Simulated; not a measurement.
# Nd4S3O4, r2SCAN: a self-consistent calculation at fixed positions

Program: an electronic-structure code (development build), plane waves with its own PAW datasets. The cell is a known structure type with other elements put in, then strained and with its atoms displaced. It was generated, and needn't be a real material.

## Input

Lengths are in Å, energies in eV and positions fractional. Keys for the starting density, mixing and convergence are left out.

```yaml
crystal:
  lattice:
    - [-8.06684, -0.097423, -0.043433]
    - [-0.045945, -3.803646, 0.08804]
    - [0.055905, 1.760275, 6.221924]
  atoms:
    - { symbol: Nd, position: [0.022848, 0.958886, 0.003241] }
    - { symbol: Nd, position: [0.506974, 0.949571, 0.054022] }
    - { symbol: Nd, position: [0.738542, 0.644027, 0.411502] }
    - { symbol: Nd, position: [0.206666, 0.718613, 0.384194] }
    - { symbol: S, position: [0.657579, 0.321632, 0.715407] }
    - { symbol: S, position: [0.347076, 0.398154, 0.748367] }
    - { symbol: S, position: [0.988726, 0.239724, 0.587293] }
    - { symbol: O, position: [0.761402, 0.00242, 0.088645] }
    - { symbol: O, position: [0.23488, 0.148365, 0.173967] }
    - { symbol: O, position: [0.003249, 0.525989, 0.153558] }
    - { symbol: O, position: [0.510722, 0.529565, 0.201886] }
kpoints:
  mp_grid: { grid: [3, 5, 3], shift: [0.5, 0.0, 0.5] }
magnetization:
  spin_polarized: false
scf:
  occupations: { method: gaussian, width: 0.2364 }
  lower_state_search: standard
hamiltonian:
  pseudopotentials: { kind: paw }
  xc: r2scan
total_charge: 1
basis:
  ecutwfc: 500
```

## Result

- Free energy: -34392.1912 eV per cell, -3126.5628 eV per atom (its zero depends on the PAW datasets)
- Energy extrapolated to zero smearing: -34391.6182 eV per cell
- Valence electrons: 97
- k-points at the start of the run: 23
- Spin: not polarised

Electrons near each atom are the smooth valence density's integral over a sphere (radii in Å: Nd 1.40, S 1.32, O 0.95). The spheres may overlap, only waves up to 11 Å⁻¹ are summed, and the values aren't ionic charges.

| Atom | Electrons |
|---|---|
| Nd 1 | 11.86 |
| Nd 2 | 11.85 |
| Nd 3 | 11.47 |
| Nd 4 | 11.56 |
| S 5 | 5.24 |
| S 6 | 5.19 |
| S 7 | 5.33 |
| O 8 | 5.70 |
| O 9 | 5.78 |
| O 10 | 5.80 |
| O 11 | 5.80 |

Long-wave Fourier components of the smooth valence density, as its integral over the cell times exp(-iG·r), in electrons:

| h k l | d, Å | Re | Im |
|---|---|---|---|
| 1 0 0 | 8.065 | 2.65 | -0.03 |
| 0 0 1 | 6.261 | 11.0 | -23.1 |
| 1 0 -1 | 4.973 | 0.65 | -0.23 |
| 1 0 1 | 4.918 | -5.05 | -2.04 |
| 2 0 0 | 4.032 | 1.98 | -9.58 |
| 0 1 0 | 3.683 | 3.00 | 7.84 |
| 0 1 -1 | 3.591 | 7.55 | -4.63 |
| 2 0 -1 | 3.408 | 26.0 | -1.85 |
| 1 1 0 | 3.377 | 1.54 | -1.20 |
| 2 0 1 | 3.373 | 15.6 | 4.19 |
| 1 -1 0 | 3.325 | 4.46 | -1.32 |
| 1 1 -1 | 3.313 | 0.29 | -0.24 |
| 1 -1 1 | 3.248 | 0.22 | 4.65 |
| 0 0 2 | 3.130 | 6.06 | -10.5 |

This state isn't known to be the ground state.
